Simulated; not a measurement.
# NaGdS2, PBE: a self-consistent calculation at fixed positions

Program: an electronic-structure code (development build), plane waves with its own PAW datasets. The cell is strained, with displaced atoms. It was generated, and needn't be a real material.

## Input

Lengths are in Å, energies in eV and positions fractional. Keys for the starting density, mixing and convergence are left out.

```yaml
crystal:
  lattice:
    - [3.998932, -0.005827, 0.014009]
    - [-2.004513, 3.462069, -0.002662]
    - [-1.977972, 1.164258, 6.659689]
  atoms:
    - { symbol: Na, position: [0.060465, 0.032249, 0.00072] }
    - { symbol: Gd, position: [0.529646, 0.4801, 0.524574] }
    - { symbol: S, position: [0.24187, 0.777976, 0.726207] }
    - { symbol: S, position: [0.779926, 0.23614, 0.257281] }
kpoints:
  mp_grid: { grid: [5, 5, 3], shift: [0.5, 0.5, 0.5] }
magnetization:
  spin_polarized: false
scf:
  occupations: { method: fermi_dirac, width: 0.027 }
  lower_state_search: "off"
hamiltonian:
  pseudopotentials: { kind: paw }
  xc: pbe
basis:
  ecutwfc: 420
```

## Result

- Free energy: -12622.0075 eV per cell, -3155.5019 eV per atom (its zero depends on the PAW datasets)
- Energy extrapolated to zero smearing: -12621.9830 eV per cell
- Valence electrons: 39
- k-points at the start of the run: 38
- Spin: not polarised

Electrons near each atom are the smooth valence density's integral over a sphere (radii in Å: Na 1.40, Gd 1.40, S 1.32). The spheres may overlap, only waves up to 11 Å⁻¹ are summed, and the values aren't ionic charges.

| Atom | Electrons |
|---|---|
| Na 1 | 8.28 |
| Gd 2 | 15.85 |
| S 3 | 5.45 |
| S 4 | 5.29 |

Long-wave Fourier components of the smooth valence density, as its integral over the cell times exp(-iG·r), in electrons:

| h k l | d, Å | Re | Im |
|---|---|---|---|
| 0 0 1 | 6.665 | -8.27 | 2.26 |
| 1 -1 -1 | 3.413 | -5.58 | 0.72 |
| 1 0 0 | 3.411 | -4.10 | -0.52 |
| 0 1 0 | 3.407 | -3.76 | -2.87 |
| 0 0 2 | 3.333 | 11.6 | -4.22 |
| 1 -1 0 | 3.280 | 11.5 | -4.56 |
| 0 1 1 | 3.272 | 11.8 | -1.79 |
| 1 0 -1 | 3.260 | 11.5 | -2.15 |
| 1 0 1 | 2.853 | 20.3 | -5.88 |
| 1 -1 -2 | 2.842 | 21.3 | -1.71 |
| 0 1 -1 | 2.841 | 20.7 | 1.03 |
| 1 -1 1 | 2.626 | -0.68 | 3.08 |
| 0 1 2 | 2.619 | -2.68 | 0.37 |
| 1 0 -2 | 2.606 | -2.98 | -3.45 |

A later search on this cell and these settings reached a state 2.8 meV per atom lower, so the state above isn't the ground state.
